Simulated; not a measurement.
# Si2TbRh2, a composed functional: a self-consistent calculation at fixed positions

Program: an electronic-structure code (development build), plane waves with its own PAW datasets. The cell is strained, with displaced atoms. It was generated, and needn't be a real material.

## Input

Lengths are in Å, energies in eV and positions fractional. Keys for the starting density, mixing and convergence are left out.

```yaml
crystal:
  lattice:
    - [-0.000509, 3.959699, -0.000711]
    - [3.954365, -0.000509, -0.004783]
    - [1.982837, 1.980473, -4.894166]
  atoms:
    - { symbol: Si, position: [0.38847, 0.360491, 0.253123] }
    - { symbol: Si, position: [0.621096, 0.653575, 0.746924] }
    - { symbol: Tb, position: [0.003481, 0.990951, 0.007565] }
    - { symbol: Rh, position: [0.754004, 0.244275, 0.495734] }
    - { symbol: Rh, position: [0.254378, 0.771853, 0.490528] }
kpoints:
  mp_grid: { grid: [5, 5, 4], shift: [0.5, 0.5, 0.5] }
magnetization:
  spin_polarized: false
scf:
  occupations: { method: fermi_dirac }
  lower_state_search: "off"
hamiltonian:
  pseudopotentials: { kind: paw }
  xc: { exchange: { b88: 0.58, rpbe: 0.42 }, correlation: pbesol }
basis:
  ecutwfc: 420
```

## Result

- Free energy: -24108.6503 eV per cell, -4821.7301 eV per atom (its zero depends on the PAW datasets)
- Energy extrapolated to zero smearing: -24108.2373 eV per cell
- Valence electrons: 61
- k-points at the start of the run: 50
- Spin: not polarised

Electrons near each atom are the smooth valence density's integral over a sphere (radii in Å: Si 1.40, Tb 1.40, Rh 1.40). The spheres may overlap, only waves up to 11 Å⁻¹ are summed, and the values aren't ionic charges.

| Atom | Electrons |
|---|---|
| Si 1 | 4.30 |
| Si 2 | 4.15 |
| Tb 3 | 16.97 |
| Rh 4 | 16.85 |
| Rh 5 | 16.84 |

Long-wave Fourier components of the smooth valence density, as its integral over the cell times exp(-iG·r), in electrons:

| h k l | d, Å | Re | Im |
|---|---|---|---|
| 0 0 1 | 4.891 | -13.0 | -1.96 |
| 1 0 1 | 3.671 | 10.7 | -0.86 |
| 1 0 0 | 3.670 | 10.7 | -0.22 |
| 0 1 1 | 3.669 | 8.88 | 0.27 |
| 0 1 0 | 3.663 | 13.4 | 0.75 |
| 1 -1 0 | 2.798 | -7.43 | -1.34 |
| 1 1 1 | 2.798 | -7.38 | 0.41 |
| 0 1 2 | 2.519 | 11.7 | -0.37 |
| 1 0 2 | 2.518 | 11.4 | -1.16 |
| 1 0 -1 | 2.517 | 11.1 | 0.20 |
| 0 1 -1 | 2.513 | 9.02 | 1.18 |
| 0 0 2 | 2.446 | 25.9 | 0.59 |
| 1 1 2 | 2.431 | 27.0 | -0.42 |
| 1 -1 -1 | 2.430 | 27.1 | -0.62 |

This state isn't known to be the ground state.
